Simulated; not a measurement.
# S2Ru2, r2SCAN: a self-consistent calculation at fixed positions

Program: an electronic-structure code (development build), plane waves with its own PAW datasets. The cell is a known structure type with other elements put in, at an estimated volume. It was generated, and needn't be a real material.

## Input

Lengths are in Å, energies in eV and positions fractional. Keys for the starting density, mixing and convergence are left out.

```yaml
crystal:
  lattice:
    - [1.799993, 3.117677, 0.0]
    - [-1.799993, 3.117677, 0.0]
    - [0.0, 0.0, 5.17125]
  atoms:
    - { symbol: S, position: [0.3333, 0.3334, 0.25] }
    - { symbol: S, position: [0.6666, 0.6667, 0.75] }
    - { symbol: Ru, position: [0.0, 0.0, 0.0] }
    - { symbol: Ru, position: [0.0, 0.0, 0.5] }
kpoints:
  mp_grid: { grid: [6, 6, 4], shift: [0.0, 0.0, 0.0] }
magnetization:
  spin_polarized: false
scf:
  occupations: { method: fermi_dirac }
  lower_state_search: "off"
hamiltonian:
  pseudopotentials: { kind: paw }
  xc: r2scan
basis:
  ecutwfc: 500
```

## Result

- Free energy: -13593.6539 eV per cell, -3398.4135 eV per atom (its zero depends on the PAW datasets)
- Energy extrapolated to zero smearing: -13593.6093 eV per cell
- Valence electrons: 44
- k-points at the start of the run: 39
- Spin: not polarised

Electrons near each atom are the smooth valence density's integral over a sphere (radii in Å: S 1.32, Ru 1.40). The spheres may overlap, only waves up to 11 Å⁻¹ are summed, and the values aren't ionic charges.

| Atom | Electrons |
|---|---|
| S 1 | 5.67 |
| S 2 | 5.67 |
| Ru 3 | 15.45 |
| Ru 4 | 15.45 |

Long-wave Fourier components of the smooth valence density, as its integral over the cell times exp(-iG·r), in electrons:

| h k l | d, Å | Re | Im |
|---|---|---|---|
| 0 1 0 | 3.118 | 17.3 | 0.00 |
| 1 0 0 | 3.118 | 17.3 | 0.00 |
| 1 1 0 | 3.118 | 17.3 | 0.00 |
| 0 1 1 | 2.670 | -3.53 | 0.00 |
| 0 1 -1 | 2.670 | 3.53 | 0.00 |
| 1 0 1 | 2.670 | -3.53 | 0.00 |
| 1 0 -1 | 2.670 | 3.53 | 0.00 |
| 1 1 1 | 2.670 | 3.53 | 0.00 |
| 1 1 -1 | 2.670 | -3.53 | 0.00 |
| 0 0 2 | 2.586 | 12.9 | 0.00 |
| 0 1 2 | 1.990 | 12.3 | 0.00 |
| 0 1 -2 | 1.990 | 12.3 | 0.00 |
| 1 0 2 | 1.990 | 12.3 | 0.00 |
| 1 0 -2 | 1.990 | 12.3 | 0.00 |

This state isn't known to be the ground state.
